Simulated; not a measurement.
# F5Pt2, PBE: a self-consistent calculation at fixed positions

Program: an electronic-structure code (development build), plane waves with its own PAW datasets. The cell is a crystal's, with a point defect. It was generated, and needn't be a real material.

## Input

Lengths are in Å, energies in eV and positions fractional. Keys for the starting density, mixing and convergence are left out.

```yaml
crystal:
  lattice:
    - [2.282435, -1.684301, -4.184589]
    - [-0.0563, 2.775672, -4.168606]
    - [3.252154, 1.65432, 4.23865]
  atoms:
    - { symbol: F, position: [0.926888, 0.624485, 0.792386] }
    - { symbol: F, position: [0.25207, 0.957307, 0.76265] }
    - { symbol: F, position: [0.536268, 0.297833, 0.738338] }
    - { symbol: F, position: [0.098466, 0.422188, 0.288503] }
    - { symbol: F, position: [0.426298, 0.767675, 0.291644] }
    - { symbol: Pt, position: [0.003846, 0.055694, 0.02248] }
    - { symbol: Pt, position: [0.488082, 0.46302, 0.462183] }
kpoints:
  mp_grid: { grid: [4, 5, 4], shift: [0.5, 0.0, 0.0] }
magnetization:
  spin_polarized: false
scf:
  occupations: { method: fermi_dirac }
  lower_state_search: "off"
hamiltonian:
  pseudopotentials: { kind: paw }
  xc: pbe
basis:
  ecutwfc: 420
```

## Result

- Free energy: -29078.6337 eV per cell, -4154.0905 eV per atom (its zero depends on the PAW datasets)
- Energy extrapolated to zero smearing: -29078.5695 eV per cell
- Valence electrons: 71
- k-points at the start of the run: 40
- Spin: not polarised

Electrons near each atom are the smooth valence density's integral over a sphere (radii in Å: F 0.96, Pt 1.40). The spheres may overlap, only waves up to 11 Å⁻¹ are summed, and the values aren't ionic charges.

| Atom | Electrons |
|---|---|
| F 1 | 6.63 |
| F 2 | 6.63 |
| F 3 | 6.67 |
| F 4 | 6.87 |
| F 5 | 6.67 |
| Pt 6 | 16.93 |
| Pt 7 | 17.16 |

Long-wave Fourier components of the smooth valence density, as its integral over the cell times exp(-iG·r), in electrons:

| h k l | d, Å | Re | Im |
|---|---|---|---|
| 0 0 1 | 4.704 | -1.14 | 1.26 |
| 1 1 -1 | 4.192 | 4.90 | -5.84 |
| 1 0 0 | 4.182 | -1.12 | -9.66 |
| 0 1 0 | 4.118 | -5.26 | -4.31 |
| 0 1 -1 | 3.737 | 22.4 | -6.20 |
| 1 0 -1 | 3.723 | 30.5 | 1.24 |
| 1 1 0 | 3.664 | 18.5 | -4.30 |
| 1 1 -2 | 2.776 | 20.2 | 4.32 |
| 1 0 1 | 2.746 | 17.7 | 2.68 |
| 0 1 1 | 2.704 | 20.1 | 4.16 |
| 2 1 -1 | 2.527 | 6.34 | 3.21 |
| 1 -1 0 | 2.518 | 9.88 | -4.21 |
| 1 2 -1 | 2.503 | -0.39 | -2.99 |
| 0 1 -2 | 2.393 | 6.95 | 2.26 |

This state isn't known to be the ground state.
